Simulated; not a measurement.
# O2Pa2Br6, r2SCAN: a self-consistent calculation at fixed positions

Program: an electronic-structure code (development build), plane waves with its own PAW datasets. The cell is disordered. It was generated, and needn't be a real material.

## Input

Lengths are in Å, energies in eV and positions fractional. Keys for the starting density, mixing and convergence are left out.

```yaml
crystal:
  lattice:
    - [7.579528, 0.397047, 1.082554]
    - [-0.065702, 7.715134, -1.191414]
    - [0.500451, 2.610908, 5.155835]
  atoms:
    - { symbol: O, position: [0.734756, 0.111752, 0.821228] }
    - { symbol: O, position: [0.920928, 0.287136, 0.054093] }
    - { symbol: Pa, position: [0.872499, 0.519854, 0.517636] }
    - { symbol: Pa, position: [0.305573, 0.574344, 0.862312] }
    - { symbol: Br, position: [0.658028, 0.946329, 0.498442] }
    - { symbol: Br, position: [0.045352, 0.969446, 0.209532] }
    - { symbol: Br, position: [0.489149, 0.307098, 0.463992] }
    - { symbol: Br, position: [0.422862, 0.106293, 0.125222] }
    - { symbol: Br, position: [0.122985, 0.127071, 0.648986] }
    - { symbol: Br, position: [0.876839, 0.797631, 0.900701] }
kpoints:
  mp_grid: { grid: [3, 3, 4], shift: [0.0, 0.0, 0.0] }
magnetization:
  spin_polarized: false
scf:
  occupations: { method: fermi_dirac }
  lower_state_search: "off"
hamiltonian:
  pseudopotentials: { kind: paw }
  xc: r2scan
basis:
  ecutwfc: 500
```

## Result

- Free energy: -45197.3801 eV per cell, -4519.7380 eV per atom (its zero depends on the PAW datasets)
- Energy extrapolated to zero smearing: -45197.0041 eV per cell
- Valence electrons: 80
- k-points at the start of the run: 19
- Spin: not polarised

Electrons near each atom are the smooth valence density's integral over a sphere (radii in Å: O 0.95, Pa 1.40, Br 1.40). The spheres may overlap, only waves up to 11 Å⁻¹ are summed, and the values aren't ionic charges.

| Atom | Electrons |
|---|---|
| O 1 | 5.24 |
| O 2 | 5.27 |
| Pa 3 | 9.34 |
| Pa 4 | 9.44 |
| Br 5 | 5.91 |
| Br 6 | 5.89 |
| Br 7 | 5.95 |
| Br 8 | 5.86 |
| Br 9 | 5.93 |
| Br 10 | 5.94 |

Long-wave Fourier components of the smooth valence density, as its integral over the cell times exp(-iG·r), in electrons:

| h k l | d, Å | Re | Im |
|---|---|---|---|
| 1 0 0 | 7.442 | 8.14 | 6.50 |
| 0 1 0 | 7.415 | 3.89 | -8.40 |
| 1 -1 0 | 5.404 | -0.51 | 0.23 |
| 0 0 1 | 5.358 | 0.37 | 7.97 |
| 0 1 1 | 5.177 | 0.32 | -4.15 |
| 1 1 0 | 5.114 | -0.98 | 7.67 |
| 1 0 1 | 4.945 | 2.37 | -5.96 |
| 1 1 1 | 4.696 | 4.31 | 7.79 |
| 1 0 -1 | 3.926 | 4.78 | -5.66 |
| 1 -1 -1 | 3.911 | 8.64 | 9.85 |
| 0 1 -1 | 3.814 | 5.94 | 4.73 |
| 2 0 0 | 3.721 | 0.98 | 11.4 |
| 0 2 0 | 3.708 | 7.35 | -8.09 |
| 1 -1 1 | 3.706 | -12.2 | 8.60 |

This state isn't known to be the ground state.
